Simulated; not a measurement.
# Pr2S4, a composed functional: a self-consistent calculation at fixed positions

Program: an electronic-structure code (development build), plane waves with its own PAW datasets. The cell is a known structure type with other elements put in, at an estimated volume. It was generated, and needn't be a real material.

## Input

Lengths are in Å, energies in eV and positions fractional. Keys for the starting density, mixing and convergence are left out.

```yaml
crystal:
  lattice:
    - [0.0, 3.955974, 3.955974]
    - [3.955974, 0.0, 3.955974]
    - [3.955974, 3.955974, 0.0]
  atoms:
    - { symbol: Pr, position: [0.0, 0.0, 0.0], spin: 2.0 }
    - { symbol: Pr, position: [0.25, 0.25, 0.25], spin: -2.0 }
    - { symbol: S, position: [0.625, 0.625, 0.625] }
    - { symbol: S, position: [0.125, 0.625, 0.625] }
    - { symbol: S, position: [0.625, 0.625, 0.125] }
    - { symbol: S, position: [0.625, 0.125, 0.625] }
kpoints:
  mp_grid: { grid: [4, 4, 4], shift: [0, 0, 0] }
magnetization:
  spin_polarized: true
scf:
  occupations: { method: fermi_dirac, width: 0.021 }
hamiltonian:
  pseudopotentials: { kind: paw }
  xc: { exchange: pbe, correlation: pbe, exx: { coeff: 0.1 } }
basis:
  ecutwfc: 420
```

## Result

- Free energy: -17481.8526 eV per cell, -2913.6421 eV per atom (its zero depends on the PAW datasets)
- Energy extrapolated to zero smearing: -17481.8524 eV per cell
- Valence electrons: 50
- k-points at the start of the run: 8
- Spin: collinear
- Total spin moment of the cell: about 4.5 μB

Electrons near each atom are the smooth valence density's integral over a sphere (radii in Å: Pr 1.40, S 1.32). The spheres may overlap, only waves up to 11 Å⁻¹ are summed, and the values aren't ionic charges. The spin moments are the program's own, from other spheres that don't overlap.

| Atom | Electrons | Spin moment, μB |
|---|---|---|
| Pr 1 | 10.45 | 2.59 |
| Pr 2 | 10.45 | 2.59 |
| S 3 | 5.20 | -0.25 |
| S 4 | 5.21 | -0.23 |
| S 5 | 5.20 | -0.25 |
| S 6 | 5.21 | -0.23 |

Long-wave Fourier components of the smooth valence density, as its integral over the cell times exp(-iG·r), in electrons:

| h k l | d, Å | Re | Im |
|---|---|---|---|
| 0 1 0 | 4.568 | 2.64 | -2.64 |
| 1 0 0 | 4.568 | 2.64 | -2.64 |
| 0 0 1 | 4.568 | 2.67 | -2.67 |
| 1 1 1 | 4.568 | 2.67 | 2.67 |
| 1 1 0 | 3.956 | 0.00 | 0.04 |
| 1 2 1 | 2.797 | 10.1 | 0.00 |
| 1 -1 0 | 2.797 | 10.0 | 0.00 |
| 2 1 1 | 2.797 | 10.1 | 0.00 |
| 0 1 -1 | 2.797 | 10.1 | 0.00 |
| 1 0 -1 | 2.797 | 10.1 | 0.00 |
| 1 1 2 | 2.797 | 10.1 | 0.00 |
| 1 2 0 | 2.385 | 6.16 | 6.16 |
| 1 -1 1 | 2.385 | 6.14 | -6.14 |
| 1 -1 -1 | 2.385 | 6.14 | 6.14 |

This state isn't known to be the ground state. An open f shell has many self-consistent states, and a run often ends in a higher one.
